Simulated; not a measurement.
# Ge2La2, PBEsol: a self-consistent calculation at fixed positions

Program: an electronic-structure code (development build), plane waves with its own PAW datasets. The cell is a known structure type with other elements put in, at an estimated volume, with no exact symmetry. It was generated, and needn't be a real material.

## Input

Lengths are in Å, energies in eV and positions fractional. Keys for the starting density, mixing and convergence are left out.

```yaml
crystal:
  lattice:
    - [-4.41822592, -0.09117464, 0.095258]
    - [-0.10703167, -5.15311423, -0.01462187]
    - [-0.07798093, 2.59375191, 5.97206382]
  atoms:
    - { symbol: Ge, position: [0.753691, 0.07742, 0.132948] }
    - { symbol: Ge, position: [0.249189, 0.943656, 0.866329] }
    - { symbol: La, position: [0.746203, 0.355112, 0.719602] }
    - { symbol: La, position: [0.236306, 0.656984, 0.269908] }
kpoints:
  mp_grid: { grid: [4, 4, 3], shift: [0.5, 0.0, 0.0] }
magnetization:
  spin_polarized: false
scf:
  occupations: { method: fermi_dirac, width: 0.0137 }
  lower_state_search: "off"
hamiltonian:
  pseudopotentials: { kind: paw }
  xc: pbesol
basis:
  ecutwfc: 420
```

## Result

- Free energy: -20831.4224 eV per cell, -5207.8556 eV per atom (its zero depends on the PAW datasets)
- Energy extrapolated to zero smearing: -20831.4197 eV per cell
- Valence electrons: 50
- k-points at the start of the run: 24
- Spin: not polarised

Electrons near each atom are the smooth valence density's integral over a sphere (radii in Å: Ge 1.40, La 1.40). The spheres may overlap, only waves up to 11 Å⁻¹ are summed, and the values aren't ionic charges.

| Atom | Electrons |
|---|---|
| Ge 1 | 12.74 |
| Ge 2 | 12.74 |
| La 3 | 8.08 |
| La 4 | 8.08 |

Long-wave Fourier components of the smooth valence density, as its integral over the cell times exp(-iG·r), in electrons:

| h k l | d, Å | Re | Im |
|---|---|---|---|
| 0 0 1 | 5.960 | 14.2 | -0.05 |
| 0 1 -1 | 4.740 | 11.7 | -0.78 |
| 0 1 0 | 4.715 | 13.5 | -1.12 |
| 1 0 0 | 4.412 | 0.72 | 0.02 |
| 1 0 1 | 3.623 | 5.87 | -1.03 |
| 1 0 -1 | 3.474 | -5.79 | 0.39 |
| 1 1 0 | 3.315 | 15.9 | -0.53 |
| 1 1 -1 | 3.264 | -14.4 | 0.73 |
| 1 -1 1 | 3.196 | 14.2 | 1.24 |
| 0 1 -2 | 3.157 | 12.9 | -1.14 |
| 1 -1 0 | 3.136 | -14.8 | -1.10 |
| 0 1 1 | 3.135 | 13.5 | -0.42 |
| 0 0 2 | 2.980 | -9.51 | -0.50 |
| 1 1 1 | 2.631 | 19.9 | -1.09 |

This state isn't known to be the ground state.
